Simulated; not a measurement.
# TaSc3, PBE: a self-consistent calculation at fixed positions

Program: an electronic-structure code (development build), plane waves with its own PAW datasets. The system is an isolated atom, molecule or cluster in a periodic box.

## Input

Lengths are in Å, energies in eV and positions fractional. Keys for the starting density, mixing and convergence are left out.

```yaml
crystal:
  lattice:
    - [13.441799, 0.0, 0.0]
    - [0.0, 12.883401, 0.0]
    - [0.0, 0.0, 11.302378]
  atoms:
    - { symbol: Ta, position: [0.47452395, 0.521123018, 0.549706125] }
    - { symbol: Sc, position: [0.355628594, 0.628957596, 0.435297874] }
    - { symbol: Sc, position: [0.500901762, 0.371042404, 0.422945314] }
    - { symbol: Sc, position: [0.644371406, 0.591505352, 0.577054686] }
kpoints:
  mp_grid: { grid: [1, 1, 1], shift: [0.0, 0.0, 0.0] }
magnetization:
  spin_polarized: false
scf:
  occupations: { method: fermi_dirac }
  lower_state_search: "off"
hamiltonian:
  pseudopotentials: { kind: paw }
  xc: pbe
basis:
  ecutwfc: 420
```

## Result

- Free energy: -16327.1469 eV per cell, -4081.7867 eV per atom (its zero depends on the PAW datasets)
- Energy extrapolated to zero smearing: -16326.9522 eV per cell
- Valence electrons: 46
- k-points at the start of the run: 1
- Spin: not polarised

Electrons near each atom are the smooth valence density's integral over a sphere (radii in Å: Ta 1.40, Sc 1.40). The spheres may overlap, only waves up to 11 Å⁻¹ are summed, and the values aren't ionic charges.

| Atom | Electrons |
|---|---|
| Ta 1 | 11.44 |
| Sc 2 | 9.52 |
| Sc 3 | 9.56 |
| Sc 4 | 9.52 |

Long-wave Fourier components of the smooth valence density, as its integral over the cell times exp(-iG·r), in electrons:

| h k l | d, Å | Re | Im |
|---|---|---|---|
| 1 0 0 | 13.442 | -36.0 | -1.94 |
| 0 1 0 | 12.883 | -35.9 | 7.40 |
| 0 0 1 | 11.302 | -39.8 | -0.29 |
| 1 1 0 | 9.301 | 30.2 | -1.56 |
| 1 -1 0 | 9.301 | 26.8 | 2.91 |
| 1 0 1 | 8.651 | 25.2 | 2.66 |
| 1 0 -1 | 8.651 | 37.5 | 1.42 |
| 0 1 1 | 8.496 | 27.8 | -8.11 |
| 0 1 -1 | 8.496 | 34.7 | -4.99 |
| 1 1 1 | 7.182 | -18.7 | -1.72 |
| 1 1 -1 | 7.182 | -34.5 | 4.21 |
| 1 -1 1 | 7.182 | -22.3 | 1.94 |
| 1 -1 -1 | 7.182 | -24.3 | -7.98 |
| 2 0 0 | 6.721 | 15.9 | 3.32 |

This state isn't known to be the ground state.
